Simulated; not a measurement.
# Cu4Hf2Se6, PBE: a self-consistent calculation at fixed positions

Program: an electronic-structure code (development build), plane waves with its own PAW datasets. The cell is disordered. It was generated, and needn't be a real material.

## Input

Lengths are in Å, energies in eV and positions fractional. Keys for the starting density, mixing and convergence are left out.

```yaml
crystal:
  lattice:
    - [7.418994, 0.189087, 1.206243]
    - [-1.463887, 6.198538, 1.304968]
    - [-0.330257, -0.674397, 6.241309]
  atoms:
    - { symbol: Cu, position: [0.131063, 0.043728, 0.686137] }
    - { symbol: Cu, position: [0.535577, 0.745766, 0.561383] }
    - { symbol: Cu, position: [0.775754, 0.611067, 0.174738] }
    - { symbol: Cu, position: [0.459238, 0.754605, 0.025513] }
    - { symbol: Hf, position: [0.851721, 0.132548, 0.34897] }
    - { symbol: Hf, position: [0.105958, 0.463484, 0.903352] }
    - { symbol: Se, position: [0.497343, 0.248111, 0.573721] }
    - { symbol: Se, position: [0.348866, 0.240374, 0.192275] }
    - { symbol: Se, position: [0.217947, 0.550797, 0.402418] }
    - { symbol: Se, position: [0.672483, 0.249252, 0.936254] }
    - { symbol: Se, position: [0.90208, 0.693207, 0.570221] }
    - { symbol: Se, position: [0.120667, 0.879944, 0.125806] }
kpoints:
  mp_grid: { grid: [3, 3, 3], shift: [0.0, 0.5, 0.0] }
magnetization:
  spin_polarized: false
scf:
  occupations: { method: methfessel_paxton, width: 0.1561 }
  lower_state_search: "off"
hamiltonian:
  pseudopotentials: { kind: paw }
  xc: pbe
basis:
  ecutwfc: 420
```

## Result

- Free energy: -90752.0473 eV per cell, -7562.6706 eV per atom (its zero depends on the PAW datasets)
- Energy extrapolated to zero smearing: -90752.0467 eV per cell
- Valence electrons: 224
- k-points at the start of the run: 14
- Spin: not polarised

Electrons near each atom are the smooth valence density's integral over a sphere (radii in Å: Cu 1.40, Hf 1.40, Se 1.40). The spheres may overlap, only waves up to 11 Å⁻¹ are summed, and the values aren't ionic charges.

| Atom | Electrons |
|---|---|
| Cu 1 | 18.02 |
| Cu 2 | 17.99 |
| Cu 3 | 18.04 |
| Cu 4 | 17.99 |
| Hf 5 | 23.48 |
| Hf 6 | 23.53 |
| Se 7 | 14.75 |
| Se 8 | 14.78 |
| Se 9 | 14.76 |
| Se 10 | 14.74 |
| Se 11 | 14.80 |
| Se 12 | 14.80 |

Long-wave Fourier components of the smooth valence density, as its integral over the cell times exp(-iG·r), in electrons:

| h k l | d, Å | Re | Im |
|---|---|---|---|
| 1 0 0 | 7.356 | 8.56 | -6.89 |
| 0 1 0 | 6.358 | -10.6 | 4.25 |
| 0 0 1 | 6.200 | -1.39 | -14.9 |
| 1 -1 0 | 5.304 | 0.83 | 4.21 |
| 1 0 1 | 5.064 | 14.2 | -13.1 |
| 0 1 1 | 4.755 | -12.8 | -0.23 |
| 1 0 -1 | 4.473 | -12.7 | -10.2 |
| 1 1 0 | 4.433 | 1.20 | -0.56 |
| 0 1 -1 | 4.178 | -17.0 | -1.18 |
| 1 -1 -1 | 4.065 | -24.3 | 0.94 |
| 1 -1 1 | 3.997 | -19.9 | -9.82 |
| 1 1 1 | 3.926 | 1.97 | -25.0 |
| 2 0 0 | 3.678 | 5.87 | -13.6 |
| 2 -1 0 | 3.465 | 9.68 | -16.4 |

This state isn't known to be the ground state.
